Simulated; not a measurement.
# C4Ti2N4, r2SCAN +U: a self-consistent calculation at fixed positions

Program: an electronic-structure code (development build), plane waves with its own PAW datasets. The cell is a known structure type with other elements put in, at an estimated volume. It was generated, and needn't be a real material.

## Input

Lengths are in Å, energies in eV and positions fractional. Keys for the starting density, mixing and convergence are left out.

```yaml
crystal:
  lattice:
    - [5.83290279, 0.0, 0.0]
    - [0.0, 5.83290279, 0.0]
    - [0.0, 0.0, 5.83290279]
  atoms:
    - { symbol: C, position: [0.1882, 0.1882, 0.1882] }
    - { symbol: C, position: [0.1882, 0.8118, 0.8118] }
    - { symbol: C, position: [0.8118, 0.8118, 0.1882] }
    - { symbol: C, position: [0.8118, 0.1882, 0.8118] }
    - { symbol: Ti, position: [0.0, 0.0, 0.0] }
    - { symbol: Ti, position: [0.5, 0.5, 0.5] }
    - { symbol: "N", position: [0.3007, 0.3007, 0.3007] }
    - { symbol: "N", position: [0.3007, 0.6993, 0.6993] }
    - { symbol: "N", position: [0.6993, 0.6993, 0.3007] }
    - { symbol: "N", position: [0.6993, 0.3007, 0.6993] }
kpoints:
  mp_grid: { grid: [3, 3, 3], shift: [0.0, 0.0, 0.0] }
magnetization:
  spin_polarized: false
scf:
  occupations: { method: fermi_dirac }
  lower_state_search: "off"
hamiltonian:
  pseudopotentials: { kind: paw }
  xc: r2scan
  hubbard:
    projectors: all-electron-ortho-atomic
    sites: [{ species: Ti, l: d, u_eff: 4.81 }]
basis:
  ecutwfc: 500
```

## Result

- Free energy: -7543.5304 eV per cell, -754.3530 eV per atom (its zero depends on the PAW datasets)
- Energy extrapolated to zero smearing: -7543.4301 eV per cell
- Valence electrons: 60
- k-points at the start of the run: 4
- Spin: not polarised

Electrons near each atom are the smooth valence density's integral over a sphere (radii in Å: C 1.06, Ti 1.40, N 1.02). The spheres may overlap, only waves up to 11 Å⁻¹ are summed, and the values aren't ionic charges.

| Atom | Electrons |
|---|---|
| C 1 | 4.86 |
| C 2 | 4.86 |
| C 3 | 4.86 |
| C 4 | 4.86 |
| Ti 5 | 12.00 |
| Ti 6 | 11.17 |
| N 7 | 5.48 |
| N 8 | 5.48 |
| N 9 | 5.48 |
| N 10 | 5.48 |

Eigenvalues of the Hubbard occupation matrices (for one spin):

- Ti 5 3d: 0.21 0.21 0.21 0.33 0.33
- Ti 6 3d: 0.12 0.12 0.12 0.40 0.40

Long-wave Fourier components of the smooth valence density, as its integral over the cell times exp(-iG·r), in electrons:

| h k l | d, Å | Re | Im |
|---|---|---|---|
| 0 0 1 | 5.833 | -0.31 | 0.00 |
| 0 1 0 | 5.833 | -0.31 | 0.00 |
| 1 0 0 | 5.833 | -0.31 | 0.00 |
| 0 1 1 | 4.125 | 21.0 | 0.00 |
| 0 1 -1 | 4.125 | 21.0 | 0.00 |
| 1 0 1 | 4.125 | 21.0 | 0.00 |
| 1 0 -1 | 4.125 | 21.0 | 0.00 |
| 1 1 0 | 4.125 | 21.0 | 0.00 |
| 1 -1 0 | 4.125 | 21.0 | 0.00 |
| 1 1 1 | 3.368 | 0.25 | 20.9 |
| 1 1 -1 | 3.368 | 0.25 | -20.9 |
| 1 -1 1 | 3.368 | 0.25 | -20.9 |
| 1 -1 -1 | 3.368 | 0.25 | 20.9 |
| 0 0 2 | 2.917 | -2.48 | 0.00 |

A later search on this cell and these settings reached a state 75 meV per atom lower, so the state above isn't the ground state.
